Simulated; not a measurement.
# Au4Mn4, r2SCAN with spin-orbit coupling: a self-consistent calculation at fixed positions

Program: an electronic-structure code (development build), plane waves with its own PAW datasets. The cell is a known structure type with other elements put in, at an estimated volume. It was generated, and needn't be a real material.

## Input

Lengths are in Å, energies in eV and positions fractional. Keys for the starting density, mixing and convergence are left out.

```yaml
crystal:
  lattice:
    - [1.926291, 3.336436, 0.0]
    - [5.778873, -3.336436, 0.0]
    - [0.0, 0.0, 4.922001]
  atoms:
    - { symbol: Au, position: [0.0, 0.0, 0.0] }
    - { symbol: Au, position: [0.5, 0.5, 0.0] }
    - { symbol: Au, position: [0.0, 0.0, 0.5] }
    - { symbol: Au, position: [0.5, 0.5, 0.5] }
    - { symbol: Mn, position: [0.0, 0.3333, 0.25], spin: 4.5, spin_axis: [0.0, 0.0, 1.0] }
    - { symbol: Mn, position: [0.5, 0.8333, 0.25], spin: -4.5, spin_axis: [0.0, 0.0, 1.0] }
    - { symbol: Mn, position: [0.49995, 0.16665, 0.75], spin: 4.5, spin_axis: [0.0, 0.0, 1.0] }
    - { symbol: Mn, position: [0.99995, 0.66665, 0.75], spin: -4.5, spin_axis: [0.0, 0.0, 1.0] }
kpoints:
  mp_grid: { grid: [5, 3, 4], shift: [0.5, 0.5, 0.5] }
magnetization:
  noncollinear: true
  spin_orbit: true
scf:
  occupations: { method: fermi_dirac }
hamiltonian:
  pseudopotentials: { kind: paw_fr }
  xc: r2scan
basis:
  ecutwfc: 500
```

## Result

- Free energy: -68163.8437 eV per cell, -8520.4805 eV per atom (its zero depends on the PAW datasets)
- Energy extrapolated to zero smearing: -68163.7899 eV per cell
- Valence electrons: 136
- k-points at the start of the run: 16
- Spin: spinor wavefunctions
- Total spin moment of the cell: about (0.0, 0.0, 0.0) μB

Electrons near each atom are the smooth valence density's integral over a sphere (radii in Å: Au 1.40, Mn 1.40). The spheres may overlap, only waves up to 11 Å⁻¹ are summed, and the values aren't ionic charges. The spin moments are the program's own, under a smooth weight round each atom that overlaps its neighbours', so an atom can show some of a neighbour's spin and they needn't add up to the total.

| Atom | Electrons | Spin moment (x, y, z), μB |
|---|---|---|
| Au 1 | 18.50 | 0.00, 0.00, 0.00 |
| Au 2 | 18.50 | 0.00, 0.00, 0.00 |
| Au 3 | 18.50 | 0.00, 0.00, 0.00 |
| Au 4 | 18.50 | 0.00, 0.00, 0.00 |
| Mn 5 | 14.51 | 0.00, 0.00, 3.75 |
| Mn 6 | 14.51 | 0.00, 0.00, -3.75 |
| Mn 7 | 14.51 | 0.00, 0.00, 3.75 |
| Mn 8 | 14.51 | 0.00, 0.00, -3.75 |

Long-wave Fourier components of the smooth valence density, as its integral over the cell times exp(-iG·r), in electrons:

| h k l | d, Å | Re | Im |
|---|---|---|---|
| 1 -1 0 | 3.336 | 29.0 | 0.00 |
| 0 2 0 | 3.336 | 29.0 | -0.01 |
| 1 1 0 | 3.336 | 29.0 | -0.01 |
| 1 -1 1 | 2.762 | 34.0 | 0.00 |
| 1 -1 -1 | 2.762 | -34.0 | 0.00 |
| 0 2 1 | 2.762 | 34.0 | 0.01 |
| 0 2 -1 | 2.762 | -34.0 | -0.01 |
| 1 1 1 | 2.762 | -34.0 | -0.01 |
| 1 1 -1 | 2.762 | 34.0 | 0.01 |
| 0 0 2 | 2.461 | 1.67 | 0.00 |
| 1 -1 2 | 1.980 | 42.5 | 0.00 |
| 1 -1 -2 | 1.980 | 42.5 | 0.00 |
| 0 2 2 | 1.980 | 42.5 | 0.00 |
| 0 2 -2 | 1.980 | 42.5 | 0.00 |

This state isn't known to be the ground state.
